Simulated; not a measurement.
# Cr2F6, PBE +U: a self-consistent calculation at fixed positions

Program: an electronic-structure code (development build), plane waves with its own PAW datasets. The cell matches entry 2102655 of the Crystallography Open Database, at 0.990 times its volume per atom.

## Input

Lengths are in Å, energies in eV and positions fractional. Keys for the starting density, mixing and convergence are left out.

```yaml
crystal:
  lattice:
    - [2.38487507, 1.37690907, 4.39734886]
    - [-2.38487507, 1.37690907, 4.39734886]
    - [0.0, -2.75381814, 4.39734886]
  atoms:
    - { symbol: Cr, position: [0.0, 0.0, 0.0] }
    - { symbol: Cr, position: [0.5, 0.5, 0.5] }
    - { symbol: F, position: [0.8919, 0.6081, 0.25] }
    - { symbol: F, position: [0.25, 0.8919, 0.6081] }
    - { symbol: F, position: [0.6081, 0.25, 0.8919] }
    - { symbol: F, position: [0.1081, 0.3919, 0.75] }
    - { symbol: F, position: [0.75, 0.1081, 0.3919] }
    - { symbol: F, position: [0.3919, 0.75, 0.1081] }
kpoints:
  mp_grid: { grid: [5, 5, 5], shift: [0.5, 0.5, 0.5] }
magnetization:
  spin_polarized: true
scf:
  occupations: { method: fermi_dirac }
hamiltonian:
  pseudopotentials: { kind: paw }
  xc: pbe
  hubbard:
    projectors: all-electron-ortho-atomic
    sites: [{ species: Cr, l: d, u_eff: 3.55 }]
basis:
  ecutwfc: 420
```

## Result

- Free energy: -11606.2489 eV per cell, -1450.7811 eV per atom (its zero depends on the PAW datasets)
- Energy extrapolated to zero smearing: -11606.2489 eV per cell
- Valence electrons: 70
- k-points at the start of the run: 63 (the crystal's symmetry wasn't imposed)
- Spin: collinear
- Total spin moment of the cell: about 0.0 μB

Electrons near each atom are the smooth valence density's integral over a sphere (radii in Å: Cr 1.40, F 0.96). The spheres may overlap, only waves up to 11 Å⁻¹ are summed, and the values aren't ionic charges. The spin moments are the program's own, from other spheres that don't overlap.

| Atom | Electrons | Spin moment, μB |
|---|---|---|
| Cr 1 | 14.46 | -2.35 |
| Cr 2 | 14.46 | 2.35 |
| F 3 | 6.79 | 0.00 |
| F 4 | 6.79 | 0.00 |
| F 5 | 6.79 | 0.00 |
| F 6 | 6.79 | 0.00 |
| F 7 | 6.79 | 0.00 |
| F 8 | 6.79 | 0.00 |

Long-wave Fourier components of the smooth valence density, as its integral over the cell times exp(-iG·r), in electrons:

| h k l | d, Å | Re | Im |
|---|---|---|---|
| 1 1 0 | 3.501 | 22.9 | 0.00 |
| 0 1 1 | 3.501 | 22.9 | 0.00 |
| 1 0 1 | 3.501 | 22.9 | 0.00 |
| 1 1 2 | 2.577 | 14.0 | 0.00 |
| 1 2 1 | 2.577 | 14.0 | 0.00 |
| 2 1 1 | 2.577 | 14.0 | 0.00 |
| 0 1 -1 | 2.385 | 1.83 | 0.00 |
| 1 0 -1 | 2.385 | 1.83 | 0.00 |
| 1 -1 0 | 2.385 | 1.83 | 0.00 |
| 2 2 2 | 2.199 | -11.8 | 0.00 |
| 0 1 2 | 2.096 | 21.3 | 0.00 |
| 1 0 2 | 2.096 | -21.3 | 0.00 |
| 1 2 0 | 2.096 | 21.3 | 0.00 |
| 2 1 0 | 2.096 | -21.3 | 0.00 |

This state isn't known to be the ground state.
